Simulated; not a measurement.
# Pd4Ge4Mg2, a composed functional: a self-consistent calculation at fixed positions

Program: an electronic-structure code (development build), plane waves with its own PAW datasets. The cell is a known structure type with other elements put in, at an estimated volume. It was generated, and needn't be a real material.

## Input

Lengths are in Å, energies in eV and positions fractional. Keys for the starting density, mixing and convergence are left out.

```yaml
crystal:
  lattice:
    - [6.711508, 0.0, 0.0]
    - [0.0, 6.711508, 0.0]
    - [0.0, 0.0, 3.952922]
  atoms:
    - { symbol: Pd, position: [0.17829, 0.67829, 0.5] }
    - { symbol: Pd, position: [0.32171, 0.17829, 0.5] }
    - { symbol: Pd, position: [0.82171, 0.32171, 0.5] }
    - { symbol: Pd, position: [0.67829, 0.82171, 0.5] }
    - { symbol: Ge, position: [0.37965, 0.87966, 0.0] }
    - { symbol: Ge, position: [0.12034, 0.37965, 0.0] }
    - { symbol: Ge, position: [0.62035, 0.12034, 0.0] }
    - { symbol: Ge, position: [0.87966, 0.62035, 0.0] }
    - { symbol: Mg, position: [0.0, 0.0, 0.0] }
    - { symbol: Mg, position: [0.5, 0.5, 0.0] }
kpoints:
  mp_grid: { grid: [3, 3, 5], shift: [0.5, 0.5, 0.0] }
magnetization:
  spin_polarized: false
scf:
  occupations: { method: fermi_dirac, width: 0.0224 }
  lower_state_search: "off"
hamiltonian:
  pseudopotentials: { kind: paw }
  xc: { exchange: { rpw86: 0.69, slater: 0.31 }, correlation: pbe }
basis:
  ecutwfc: 420
```

## Result

- Free energy: -48757.0234 eV per cell, -4875.7023 eV per atom (its zero depends on the PAW datasets)
- Energy extrapolated to zero smearing: -48757.0165 eV per cell
- Valence electrons: 148
- k-points at the start of the run: 9
- Spin: not polarised

Electrons near each atom are the smooth valence density's integral over a sphere (radii in Å: Pd 1.40, Ge 1.40, Mg 1.40). The spheres may overlap, only waves up to 11 Å⁻¹ are summed, and the values aren't ionic charges.

| Atom | Electrons |
|---|---|
| Pd 1 | 17.10 |
| Pd 2 | 17.10 |
| Pd 3 | 17.10 |
| Pd 4 | 17.10 |
| Ge 5 | 13.14 |
| Ge 6 | 13.14 |
| Ge 7 | 13.14 |
| Ge 8 | 13.14 |
| Mg 9 | 9.04 |
| Mg 10 | 9.04 |

Long-wave Fourier components of the smooth valence density, as its integral over the cell times exp(-iG·r), in electrons:

| h k l | d, Å | Re | Im |
|---|---|---|---|
| 1 1 0 | 4.746 | -19.5 | 0.00 |
| 1 -1 0 | 4.746 | -19.5 | 0.00 |
| 0 0 1 | 3.953 | 4.46 | 0.00 |
| 0 2 0 | 3.356 | -14.2 | 0.00 |
| 2 0 0 | 3.356 | -14.2 | 0.00 |
| 1 1 1 | 3.037 | 2.50 | 0.00 |
| 1 1 -1 | 3.037 | 2.50 | 0.00 |
| 1 -1 1 | 3.037 | 2.50 | 0.00 |
| 1 -1 -1 | 3.037 | 2.50 | 0.00 |
| 1 2 0 | 3.002 | -6.42 | 0.00 |
| 1 -2 0 | 3.002 | 6.42 | 0.00 |
| 2 1 0 | 3.002 | 6.42 | 0.00 |
| 2 -1 0 | 3.002 | -6.42 | 0.00 |
| 0 2 1 | 2.558 | 40.1 | 0.00 |

This state isn't known to be the ground state.
